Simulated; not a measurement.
# ReSb, PBEsol: a self-consistent calculation at fixed positions

Program: an electronic-structure code (development build), plane waves with its own PAW datasets. The cell is a known structure type with other elements put in, at an estimated volume. It was generated, and needn't be a real material.

## Input

Lengths are in Å, energies in eV and positions fractional. Keys for the starting density, mixing and convergence are left out.

```yaml
crystal:
  lattice:
    - [3.436906, 0.0, 0.0]
    - [0.0, 3.436906, 0.0]
    - [0.0, 0.0, 3.436906]
  atoms:
    - { symbol: Re, position: [0.5, 0.5, 0.5] }
    - { symbol: Sb, position: [0.0, 0.0, 0.0] }
kpoints:
  mp_grid: { grid: [5, 5, 5], shift: [0.5, 0.5, 0.5] }
magnetization:
  spin_polarized: false
scf:
  occupations: { method: fermi_dirac, width: 0.0276 }
  lower_state_search: "off"
hamiltonian:
  pseudopotentials: { kind: paw }
  xc: pbesol
basis:
  ecutwfc: 420
```

## Result

- Free energy: -17143.6637 eV per cell, -8571.8319 eV per atom (its zero depends on the PAW datasets)
- Energy extrapolated to zero smearing: -17143.6606 eV per cell
- Valence electrons: 30
- k-points at the start of the run: 10
- Spin: not polarised

Electrons near each atom are the smooth valence density's integral over a sphere (radii in Å: Re 1.40, Sb 1.40). The spheres may overlap, only waves up to 11 Å⁻¹ are summed, and the values aren't ionic charges.

| Atom | Electrons |
|---|---|
| Re 1 | 13.35 |
| Sb 2 | 13.12 |

Long-wave Fourier components of the smooth valence density, as its integral over the cell times exp(-iG·r), in electrons:

| h k l | d, Å | Re | Im |
|---|---|---|---|
| 0 0 1 | 3.437 | 0.44 | 0.00 |
| 0 1 0 | 3.437 | 0.44 | 0.00 |
| 1 0 0 | 3.437 | 0.44 | 0.00 |
| 0 1 1 | 2.430 | 13.5 | 0.00 |
| 0 1 -1 | 2.430 | 13.5 | 0.00 |
| 1 0 1 | 2.430 | 13.5 | 0.00 |
| 1 0 -1 | 2.430 | 13.5 | 0.00 |
| 1 1 0 | 2.430 | 13.5 | 0.00 |
| 1 -1 0 | 2.430 | 13.5 | 0.00 |
| 1 1 1 | 1.984 | 1.33 | 0.00 |
| 1 1 -1 | 1.984 | 1.33 | 0.00 |
| 1 -1 1 | 1.984 | 1.33 | 0.00 |
| 1 -1 -1 | 1.984 | 1.33 | 0.00 |
| 0 0 2 | 1.718 | 8.05 | 0.00 |

This state isn't known to be the ground state.
